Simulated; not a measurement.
# OBeK3, a composed functional: a self-consistent calculation at fixed positions

Program: an electronic-structure code (development build), plane waves with its own PAW datasets. The cell is a known structure type with other elements put in, at an estimated volume. It was generated, and needn't be a real material.

## Input

Lengths are in Å, energies in eV and positions fractional. Keys for the starting density, mixing and convergence are left out.

```yaml
crystal:
  lattice:
    - [4.921833, 0.0, 0.0]
    - [0.0, 4.921833, 0.0]
    - [0.0, 0.0, 4.921833]
  atoms:
    - { symbol: O, position: [0.0, 0.0, 0.0] }
    - { symbol: Be, position: [0.5, 0.5, 0.5] }
    - { symbol: K, position: [0.5, 0.0, 0.0] }
    - { symbol: K, position: [0.0, 0.5, 0.0] }
    - { symbol: K, position: [0.0, 0.0, 0.5] }
kpoints:
  mp_grid: { grid: [2, 2, 2], shift: [0, 0, 0] }
magnetization:
  spin_polarized: false
scf:
  occupations: { method: fermi_dirac }
hamiltonian:
  pseudopotentials: { kind: paw }
  xc: { preset: r2scan0, exx: 0.262 }
basis:
  ecutwfc: 500
```

## Result

The hybrid ran on the mesh above. Its free energy and density were then corrected to a 4×4×4 mesh, by adding the change that an r2SCAN run showed between the two meshes.

- Free energy: -5285.7196 eV per cell, -1057.1439 eV per atom (its zero depends on the PAW datasets)
- Valence electrons: 35
- k-points at the start of the run: 4
- Spin: not polarised

Electrons near each atom are the smooth valence density's integral over a sphere (radii in Å: O 0.95, Be 1.31, K 1.40). The spheres may overlap, only waves up to 11 Å⁻¹ are summed, and the values aren't ionic charges.

| Atom | Electrons |
|---|---|
| O 1 | 5.69 |
| Be 2 | 1.21 |
| K 3 | 7.96 |
| K 4 | 7.96 |
| K 5 | 7.96 |

Long-wave Fourier components of the smooth valence density, as its integral over the cell times exp(-iG·r), in electrons:

| h k l | d, Å | Re | Im |
|---|---|---|---|
| 0 0 1 | 4.922 | 11.7 | 0.00 |
| 0 1 0 | 4.922 | 11.7 | 0.00 |
| 1 0 0 | 4.922 | 11.7 | 0.00 |
| 0 1 1 | 3.480 | 0.19 | 0.00 |
| 0 1 -1 | 3.480 | 0.19 | 0.00 |
| 1 0 1 | 3.480 | 0.19 | 0.00 |
| 1 0 -1 | 3.480 | 0.19 | 0.00 |
| 1 1 0 | 3.480 | 0.19 | 0.00 |
| 1 -1 0 | 3.480 | 0.19 | 0.00 |
| 1 1 1 | 2.842 | -10.3 | 0.00 |
| 1 1 -1 | 2.842 | -10.3 | 0.00 |
| 1 -1 1 | 2.842 | -10.3 | 0.00 |
| 1 -1 -1 | 2.842 | -10.3 | 0.00 |
| 0 0 2 | 2.461 | 16.4 | 0.00 |

This state isn't known to be the ground state.
